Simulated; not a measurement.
# BiNaF6, PBE: a self-consistent calculation at fixed positions

Program: an electronic-structure code (development build), plane waves with its own PAW datasets. The cell matches entry 1527497 of the Crystallography Open Database, at 0.973 times its volume per atom.

## Input

Lengths are in Å, energies in eV and positions fractional. Keys for the starting density, mixing and convergence are left out.

```yaml
crystal:
  lattice:
    - [5.417573, 0.0, 0.0]
    - [-2.708787, 4.691759, 0.0]
    - [0.0, -3.127836, 5.006728]
  atoms:
    - { symbol: Bi, position: [0.0, 0.0, 0.0] }
    - { symbol: Na, position: [0.5, 0.0, 0.5] }
    - { symbol: F, position: [0.399, 0.214, 0.24] }
    - { symbol: F, position: [0.026, 0.425, 0.24] }
    - { symbol: F, position: [0.815, 0.841, 0.24] }
    - { symbol: F, position: [0.601, 0.786, 0.76] }
    - { symbol: F, position: [0.974, 0.575, 0.76] }
    - { symbol: F, position: [0.185, 0.159, 0.76] }
kpoints:
  mp_grid: { grid: [4, 5, 4], shift: [0.0, 0.0, 0.5] }
magnetization:
  spin_polarized: false
scf:
  occupations: { method: fermi_dirac }
  lower_state_search: "off"
hamiltonian:
  pseudopotentials: { kind: paw }
  xc: pbe
basis:
  ecutwfc: 420
```

## Result

- Free energy: -18733.4672 eV per cell, -2341.6834 eV per atom (its zero depends on the PAW datasets)
- Energy extrapolated to zero smearing: -18733.4672 eV per cell
- Valence electrons: 66
- k-points at the start of the run: 40
- Spin: not polarised

Electrons near each atom are the smooth valence density's integral over a sphere (radii in Å: Bi 1.40, Na 1.40, F 0.96). The spheres may overlap, only waves up to 11 Å⁻¹ are summed, and the values aren't ionic charges.

| Atom | Electrons |
|---|---|
| Bi 1 | 13.33 |
| Na 2 | 8.16 |
| F 3 | 6.69 |
| F 4 | 6.69 |
| F 5 | 6.69 |
| F 6 | 6.69 |
| F 7 | 6.69 |
| F 8 | 6.69 |

Long-wave Fourier components of the smooth valence density, as its integral over the cell times exp(-iG·r), in electrons:

| h k l | d, Å | Re | Im |
|---|---|---|---|
| 0 0 1 | 5.007 | 5.83 | 0.00 |
| 1 0 0 | 4.478 | 10.3 | 0.00 |
| 1 -1 0 | 4.478 | 10.3 | 0.00 |
| 0 1 -1 | 4.478 | 10.3 | 0.00 |
| 1 0 -1 | 3.979 | 15.4 | 0.00 |
| 0 1 0 | 3.979 | 15.4 | 0.00 |
| 1 -1 1 | 3.979 | 15.4 | 0.00 |
| 0 1 -2 | 2.932 | 16.3 | 0.00 |
| 1 0 1 | 2.932 | 16.3 | 0.00 |
| 1 -1 -1 | 2.932 | 16.3 | 0.00 |
| 2 -1 0 | 2.709 | -0.24 | 0.00 |
| 1 1 -1 | 2.709 | -0.24 | 0.00 |
| 1 -2 1 | 2.709 | -0.24 | 0.00 |
| 0 1 1 | 2.530 | -5.69 | 0.00 |

This state isn't known to be the ground state.
